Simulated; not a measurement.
# O2Ag2La2Ni2, r2SCAN: a self-consistent calculation at fixed positions

Program: an electronic-structure code (development build), plane waves with its own PAW datasets. The cell is a known structure type with other elements put in, at an estimated volume. It was generated, and needn't be a real material.

## Input

Lengths are in Å, energies in eV and positions fractional. Keys for the starting density, mixing and convergence are left out.

```yaml
crystal:
  lattice:
    - [3.999421, 0.0, 0.0]
    - [0.0, 3.999421, 0.0]
    - [0.0, 0.0, 8.524188]
  atoms:
    - { symbol: O, position: [0.25, 0.75, 0.0] }
    - { symbol: O, position: [0.75, 0.25, 0.0] }
    - { symbol: Ag, position: [0.25, 0.25, 0.661] }
    - { symbol: Ag, position: [0.75, 0.75, 0.339] }
    - { symbol: La, position: [0.25, 0.25, 0.1478] }
    - { symbol: La, position: [0.75, 0.75, 0.8522] }
    - { symbol: Ni, position: [0.25, 0.75, 0.5] }
    - { symbol: Ni, position: [0.75, 0.25, 0.5] }
kpoints:
  mp_grid: { grid: [5, 5, 2], shift: [0.0, 0.0, 0.0] }
magnetization:
  spin_polarized: false
scf:
  occupations: { method: fermi_dirac }
  lower_state_search: "off"
hamiltonian:
  pseudopotentials: { kind: paw }
  xc: r2scan
basis:
  ecutwfc: 500
```

## Result

- Free energy: -40570.2610 eV per cell, -5071.2826 eV per atom (its zero depends on the PAW datasets)
- Energy extrapolated to zero smearing: -40570.2098 eV per cell
- Valence electrons: 108
- k-points at the start of the run: 12
- Spin: not polarised

Electrons near each atom are the smooth valence density's integral over a sphere (radii in Å: O 0.95, Ag 1.40, La 1.40, Ni 1.38). The spheres may overlap, only waves up to 11 Å⁻¹ are summed, and the values aren't ionic charges.

| Atom | Electrons |
|---|---|
| O 1 | 5.75 |
| O 2 | 5.75 |
| Ag 3 | 18.39 |
| Ag 4 | 18.39 |
| La 5 | 8.31 |
| La 6 | 8.31 |
| Ni 7 | 17.67 |
| Ni 8 | 17.67 |

Long-wave Fourier components of the smooth valence density, as its integral over the cell times exp(-iG·r), in electrons:

| h k l | d, Å | Re | Im |
|---|---|---|---|
| 0 0 1 | 8.524 | -30.7 | 0.00 |
| 0 0 2 | 4.262 | 24.8 | 0.00 |
| 0 1 1 | 3.621 | 15.6 | 0.00 |
| 0 1 -1 | 3.621 | -15.6 | 0.00 |
| 1 0 1 | 3.621 | 15.6 | 0.00 |
| 1 0 -1 | 3.621 | -15.6 | 0.00 |
| 0 1 2 | 2.917 | -29.6 | 0.00 |
| 0 1 -2 | 2.917 | 29.6 | 0.00 |
| 1 0 2 | 2.917 | -29.6 | 0.00 |
| 1 0 -2 | 2.917 | 29.6 | 0.00 |
| 0 0 3 | 2.841 | -0.32 | 0.00 |
| 1 1 0 | 2.828 | 3.91 | 0.00 |
| 1 -1 0 | 2.828 | -3.91 | 0.00 |
| 1 1 1 | 2.684 | -8.97 | 0.00 |

This state isn't known to be the ground state.
